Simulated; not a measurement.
# NiCr2S4, r2SCAN: a self-consistent calculation at fixed positions

Program: an electronic-structure code (development build), plane waves with its own PAW datasets. The cell is strained, with displaced atoms. It was generated, and needn't be a real material.

## Input

Lengths are in Å, energies in eV and positions fractional. Keys for the starting density, mixing and convergence are left out.

```yaml
crystal:
  lattice:
    - [-0.072498, 3.444009, 0.055842]
    - [6.160794, -0.125918, -0.059124]
    - [-2.955351, 1.691867, -5.287113]
  atoms:
    - { symbol: Ni, position: [0.484499, 0.504453, 0.003448] }
    - { symbol: Cr, position: [0.245611, 0.770522, 0.516267] }
    - { symbol: Cr, position: [0.74354, 0.235, 0.49006] }
    - { symbol: S, position: [0.860738, 0.472974, 0.266859] }
    - { symbol: S, position: [0.140384, 0.521084, 0.740809] }
    - { symbol: S, position: [0.399174, 0.942528, 0.235212] }
    - { symbol: S, position: [0.605475, 0.055348, 0.761491] }
kpoints:
  mp_grid: { grid: [5, 4, 4], shift: [0.0, 0.5, 0.5] }
magnetization:
  spin_polarized: true
scf:
  occupations: { method: gaussian, width: 0.0144 }
hamiltonian:
  pseudopotentials: { kind: paw }
  xc: r2scan
basis:
  ecutwfc: 500
```

## Result

- Free energy: -16239.7697 eV per cell, -2319.9671 eV per atom (its zero depends on the PAW datasets)
- Energy extrapolated to zero smearing: -16239.7697 eV per cell
- Valence electrons: 70
- k-points at the start of the run: 40
- Spin: collinear
- Total spin moment of the cell: about 4.0 μB

Electrons near each atom are the smooth valence density's integral over a sphere (radii in Å: Ni 1.38, Cr 1.40, S 1.32). The spheres may overlap, only waves up to 11 Å⁻¹ are summed, and the values aren't ionic charges. The spin moments are the program's own, from other spheres that don't overlap.

| Atom | Electrons | Spin moment, μB |
|---|---|---|
| Ni 1 | 17.61 | -1.29 |
| Cr 2 | 13.38 | 2.65 |
| Cr 3 | 13.42 | 2.63 |
| S 4 | 5.51 | -0.14 |
| S 5 | 5.53 | -0.14 |
| S 6 | 5.45 | -0.14 |
| S 7 | 5.46 | -0.14 |

Long-wave Fourier components of the smooth valence density, as the integral over the cell of the density times exp(-iG·r), in electrons:

| h k l | d, Å | Re | Im |
|---|---|---|---|
| 0 1 0 | 5.423 | -13.9 | 0.29 |
| 0 0 1 | 5.341 | -7.74 | 0.15 |
| 0 1 -1 | 5.244 | -17.2 | 0.20 |
| 1 0 0 | 3.306 | -15.1 | -1.33 |
| 1 0 1 | 3.244 | -11.9 | -1.16 |
| 0 1 1 | 3.135 | -15.4 | 0.87 |
| 0 2 -1 | 3.076 | 27.2 | -0.89 |
| 1 -1 1 | 3.056 | 27.2 | 2.20 |
| 0 1 -2 | 3.031 | -14.6 | 0.19 |
| 1 1 0 | 2.953 | 26.3 | 1.23 |
| 0 2 0 | 2.711 | 3.34 | 0.07 |
| 1 -1 0 | 2.709 | -11.9 | 0.88 |
| 0 0 2 | 2.670 | 21.5 | -1.12 |
| 0 2 -2 | 2.622 | -11.3 | -0.53 |

This state isn't known to be the ground state.
